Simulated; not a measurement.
# Rh2Bi4, PBE with spin-orbit coupling: a self-consistent calculation at fixed positions

Program: an electronic-structure code (development build), plane waves with its own PAW datasets. The cell is a known structure type with other elements put in, at an estimated volume. It was generated, and needn't be a real material.

## Input

Lengths are in Å, energies in eV and positions fractional. Keys for the starting density, mixing and convergence are left out.

```yaml
crystal:
  lattice:
    - [-3.36529228, 3.36529228, 2.94021953]
    - [3.36529228, -3.36529228, 2.94021953]
    - [3.36529228, 3.36529228, -2.94021953]
  atoms:
    - { symbol: Rh, position: [0.25, 0.25, 0.0], spin: 1, spin_axis: [0.60157, 0.60157, -0.52558] }
    - { symbol: Rh, position: [0.75, 0.75, 0.0], spin: 1, spin_axis: [0.60157, 0.60157, -0.52558] }
    - { symbol: Bi, position: [0.666, 0.166, 0.832] }
    - { symbol: Bi, position: [0.166, 0.334, 0.5] }
    - { symbol: Bi, position: [0.334, 0.834, 0.168] }
    - { symbol: Bi, position: [0.834, 0.666, 0.5] }
kpoints:
  mp_grid: { grid: [4, 4, 4], shift: [0.0, 0.0, 0.0] }
magnetization:
  noncollinear: true
  spin_orbit: true
scf:
  occupations: { method: fermi_dirac }
hamiltonian:
  pseudopotentials: { kind: paw_fr }
  xc: pbe
basis:
  ecutwfc: 420
```

## Result

- Free energy: -62563.0677 eV per cell, -10427.1779 eV per atom (its zero depends on the PAW datasets)
- Energy extrapolated to zero smearing: -62563.0064 eV per cell
- Valence electrons: 94
- k-points at the start of the run: 24
- Spin: spinor wavefunctions, with every site's spin moment under 0.01 μB

Electrons near each atom are the smooth valence density's integral over a sphere (radii in Å: Rh 1.40, Bi 1.40). The spheres may overlap, only waves up to 11 Å⁻¹ are summed, and the values aren't ionic charges.

| Atom | Electrons |
|---|---|
| Rh 1 | 16.26 |
| Rh 2 | 16.26 |
| Bi 3 | 12.91 |
| Bi 4 | 12.91 |
| Bi 5 | 12.91 |
| Bi 6 | 12.91 |

Long-wave Fourier components of the smooth valence density, as its integral over the cell times exp(-iG·r), in electrons:

| h k l | d, Å | Re | Im |
|---|---|---|---|
| 0 0 1 | 4.759 | 16.6 | 0.00 |
| 1 -1 0 | 4.759 | 16.6 | 0.00 |
| 1 -1 -1 | 3.365 | 6.07 | 0.00 |
| 1 -1 1 | 3.365 | 6.07 | 0.00 |
| 1 1 -1 | 2.940 | 9.72 | 0.00 |
| 0 1 1 | 2.679 | 20.8 | 0.00 |
| 0 1 -2 | 2.679 | -20.8 | 0.00 |
| 1 0 1 | 2.679 | -20.8 | 0.00 |
| 1 0 -2 | 2.679 | 20.8 | 0.00 |
| 1 -2 0 | 2.679 | -20.8 | 0.00 |
| 1 -2 1 | 2.679 | 20.8 | 0.00 |
| 2 -1 0 | 2.679 | 20.8 | 0.00 |
| 2 -1 -1 | 2.679 | -20.8 | 0.00 |
| 0 2 -1 | 2.501 | -24.4 | 0.00 |

This state isn't known to be the ground state.
